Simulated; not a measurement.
# In2Te2S, a composed functional: a self-consistent calculation at fixed positions

Program: an electronic-structure code (development build), plane waves with its own PAW datasets. The cell is a known structure type with other elements put in, at an estimated volume, with no exact symmetry. It was generated, and needn't be a real material.

## Input

Lengths are in Å, energies in eV and positions fractional. Keys for the starting density, mixing and convergence are left out.

```yaml
crystal:
  lattice:
    - [4.20431838, -0.02161604, 0.006911]
    - [-2.12087883, 3.65286966, -0.01821403]
    - [-2.09226096, 1.18503012, 9.7799348]
  atoms:
    - { symbol: In, position: [0.126156, 0.907299, 0.32163] }
    - { symbol: In, position: [0.878963, 0.108678, 0.676974] }
    - { symbol: Te, position: [0.708449, 0.274719, 0.157905] }
    - { symbol: Te, position: [0.294966, 0.683672, 0.835732] }
    - { symbol: S, position: [0.506101, 0.492525, 0.503983] }
kpoints:
  mp_grid: { grid: [5, 5, 2], shift: [0.0, 0.5, 0.5] }
magnetization:
  spin_polarized: false
scf:
  occupations: { method: gaussian, width: 0.0119 }
  lower_state_search: "off"
hamiltonian:
  pseudopotentials: { kind: paw }
  xc: { exchange: pbe, correlation: lda }
basis:
  ecutwfc: 420
```

## Result

- Free energy: -26306.1252 eV per cell, -5261.2250 eV per atom (its zero depends on the PAW datasets)
- Energy extrapolated to zero smearing: -26306.1249 eV per cell
- Valence electrons: 64
- k-points at the start of the run: 25
- Spin: not polarised

Electrons near each atom are the smooth valence density's integral over a sphere (radii in Å: In 1.40, Te 1.40, S 1.32). The spheres may overlap, only waves up to 11 Å⁻¹ are summed, and the values aren't ionic charges.

| Atom | Electrons |
|---|---|
| In 1 | 11.32 |
| In 2 | 11.35 |
| Te 3 | 14.14 |
| Te 4 | 14.16 |
| S 5 | 5.21 |

Long-wave Fourier components of the smooth valence density, as its integral over the cell times exp(-iG·r), in electrons:

| h k l | d, Å | Re | Im |
|---|---|---|---|
| 0 0 1 | 9.788 | -0.24 | 0.41 |
| 0 0 2 | 4.894 | -19.4 | -0.79 |
| 1 -1 -1 | 3.626 | 10.7 | 0.63 |
| 0 1 0 | 3.618 | 4.38 | -1.65 |
| 1 0 0 | 3.597 | 3.03 | -0.01 |
| 1 -1 0 | 3.555 | -11.9 | 2.37 |
| 0 1 1 | 3.528 | -14.0 | -3.15 |
| 1 0 -1 | 3.520 | -11.7 | 0.47 |
| 0 1 -1 | 3.273 | 2.23 | 2.52 |
| 1 -1 -2 | 3.265 | 5.83 | -3.58 |
| 0 0 3 | 3.263 | -7.26 | -0.76 |
| 1 0 1 | 3.249 | 1.55 | 0.10 |
| 1 -1 1 | 3.114 | -35.0 | 1.86 |
| 1 0 -2 | 3.086 | -32.5 | 1.08 |

This state isn't known to be the ground state.
